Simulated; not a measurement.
# Ti4Ba2B4, r2SCAN: a self-consistent calculation at fixed positions

Program: an electronic-structure code (development build), plane waves with its own PAW datasets. The cell is a known structure type with other elements put in, at an estimated volume. It was generated, and needn't be a real material.

## Input

Lengths are in Å, energies in eV and positions fractional. Keys for the starting density, mixing and convergence are left out.

```yaml
crystal:
  lattice:
    - [6.538807, 0.0, 0.0]
    - [0.0, 6.538807, 0.0]
    - [0.0, 0.0, 3.535479]
  atoms:
    - { symbol: Ti, position: [0.18, 0.68, 0.5] }
    - { symbol: Ti, position: [0.32, 0.18, 0.5] }
    - { symbol: Ti, position: [0.82, 0.32, 0.5] }
    - { symbol: Ti, position: [0.68, 0.82, 0.5] }
    - { symbol: Ba, position: [0.0, 0.0, 0.0] }
    - { symbol: Ba, position: [0.5, 0.5, 0.0] }
    - { symbol: B, position: [0.389, 0.889, 0.0] }
    - { symbol: B, position: [0.111, 0.389, 0.0] }
    - { symbol: B, position: [0.611, 0.111, 0.0] }
    - { symbol: B, position: [0.889, 0.611, 0.0] }
kpoints:
  mp_grid: { grid: [3, 3, 5], shift: [0.5, 0.5, 0.0] }
magnetization:
  spin_polarized: false
scf:
  occupations: { method: gaussian, width: 0.0206 }
  lower_state_search: "off"
hamiltonian:
  pseudopotentials: { kind: paw }
  xc: r2scan
basis:
  ecutwfc: 500
```

## Result

- Free energy: -22566.0937 eV per cell, -2256.6094 eV per atom (its zero depends on the PAW datasets)
- Energy extrapolated to zero smearing: -22566.0926 eV per cell
- Valence electrons: 80
- k-points at the start of the run: 9
- Spin: not polarised

Electrons near each atom are the smooth valence density's integral over a sphere (radii in Å: Ti 1.40, Ba 1.40, B 1.15). The spheres may overlap, only waves up to 11 Å⁻¹ are summed, and the values aren't ionic charges.

| Atom | Electrons |
|---|---|
| Ti 1 | 10.81 |
| Ti 2 | 10.81 |
| Ti 3 | 10.81 |
| Ti 4 | 10.81 |
| Ba 5 | 7.84 |
| Ba 6 | 7.84 |
| B 7 | 2.63 |
| B 8 | 2.63 |
| B 9 | 2.63 |
| B 10 | 2.63 |

Long-wave Fourier components of the smooth valence density, as its integral over the cell times exp(-iG·r), in electrons:

| h k l | d, Å | Re | Im |
|---|---|---|---|
| 1 1 0 | 4.624 | 0.34 | 0.00 |
| 1 -1 0 | 4.624 | 0.34 | 0.00 |
| 0 0 1 | 3.535 | -16.8 | 0.00 |
| 0 2 0 | 3.269 | -10.9 | 0.00 |
| 2 0 0 | 3.269 | -10.9 | 0.00 |
| 1 2 0 | 2.924 | -16.3 | 0.00 |
| 1 -2 0 | 2.924 | 16.3 | 0.00 |
| 2 1 0 | 2.924 | 16.3 | 0.00 |
| 2 -1 0 | 2.924 | -16.3 | 0.00 |
| 1 1 1 | 2.808 | 8.07 | 0.00 |
| 1 1 -1 | 2.808 | 8.07 | 0.00 |
| 1 -1 1 | 2.808 | 8.07 | 0.00 |
| 1 -1 -1 | 2.808 | 8.07 | 0.00 |
| 0 2 1 | 2.400 | 19.5 | 0.00 |

This state isn't known to be the ground state.
